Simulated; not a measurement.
# K2TeBr6, a composed functional: a self-consistent calculation at fixed positions

Program: an electronic-structure code (development build), plane waves with its own PAW datasets. The cell is strained, with displaced atoms. It was generated, and needn't be a real material.

## Input

Lengths are in Å, energies in eV and positions fractional. Keys for the starting density, mixing and convergence are left out.

```yaml
crystal:
  lattice:
    - [0.033571, 5.433397, 5.559014]
    - [5.351, 0.120195, 5.47239]
    - [5.407666, 5.403439, 0.063529]
  atoms:
    - { symbol: K, position: [0.281812, 0.24383, 0.236927] }
    - { symbol: K, position: [0.733387, 0.79063, 0.751406] }
    - { symbol: Te, position: [0.032596, 0.013439, 0.978007] }
    - { symbol: Br, position: [0.750835, 0.284599, 0.21153] }
    - { symbol: Br, position: [0.284289, 0.688055, 0.250336] }
    - { symbol: Br, position: [0.274231, 0.791892, 0.707461] }
    - { symbol: Br, position: [0.690895, 0.244279, 0.771244] }
    - { symbol: Br, position: [0.237847, 0.257772, 0.747702] }
    - { symbol: Br, position: [0.756363, 0.766613, 0.232984] }
kpoints:
  mp_grid: { grid: [3, 3, 3], shift: [0.5, 0.0, 0.5] }
magnetization:
  spin_polarized: false
scf:
  occupations: { method: fermi_dirac, width: 0.0464 }
  lower_state_search: "off"
hamiltonian:
  pseudopotentials: { kind: paw }
  xc: { exchange: r2scan, correlation: pbe }
basis:
  ecutwfc: 500
```

## Result

- Free energy: -26843.6699 eV per cell, -2982.6300 eV per atom (its zero depends on the PAW datasets)
- Energy extrapolated to zero smearing: -26843.6699 eV per cell
- Valence electrons: 76
- k-points at the start of the run: 14
- Spin: not polarised

Electrons near each atom are the smooth valence density's integral over a sphere (radii in Å: K 1.40, Te 1.40, Br 1.40). The spheres may overlap, only waves up to 11 Å⁻¹ are summed, and the values aren't ionic charges.

| Atom | Electrons |
|---|---|
| K 1 | 7.79 |
| K 2 | 7.78 |
| Te 3 | 13.78 |
| Br 4 | 6.09 |
| Br 5 | 6.04 |
| Br 6 | 6.10 |
| Br 7 | 6.05 |
| Br 8 | 6.16 |
| Br 9 | 6.08 |

Long-wave Fourier components of the smooth valence density, as its integral over the cell times exp(-iG·r), in electrons:

| h k l | d, Å | Re | Im |
|---|---|---|---|
| 1 1 1 | 6.320 | 13.7 | -1.92 |
| 1 0 0 | 6.266 | 7.48 | -2.55 |
| 0 0 1 | 6.223 | 15.3 | 1.70 |
| 0 1 0 | 6.135 | 14.2 | -1.81 |
| 1 1 0 | 5.482 | 8.17 | -1.11 |
| 0 1 1 | 5.362 | 9.30 | 2.89 |
| 1 0 1 | 5.356 | 9.46 | 1.89 |
| 2 1 1 | 3.885 | 14.4 | -9.63 |
| 1 0 -1 | 3.842 | 13.7 | -0.48 |
| 1 2 1 | 3.825 | 13.5 | 1.25 |
| 1 1 2 | 3.822 | 14.8 | -3.49 |
| 0 1 -1 | 3.779 | 13.6 | -9.08 |
| 1 -1 0 | 3.758 | 14.8 | -0.21 |
| 2 2 1 | 3.319 | 8.58 | -5.30 |

This state isn't known to be the ground state.
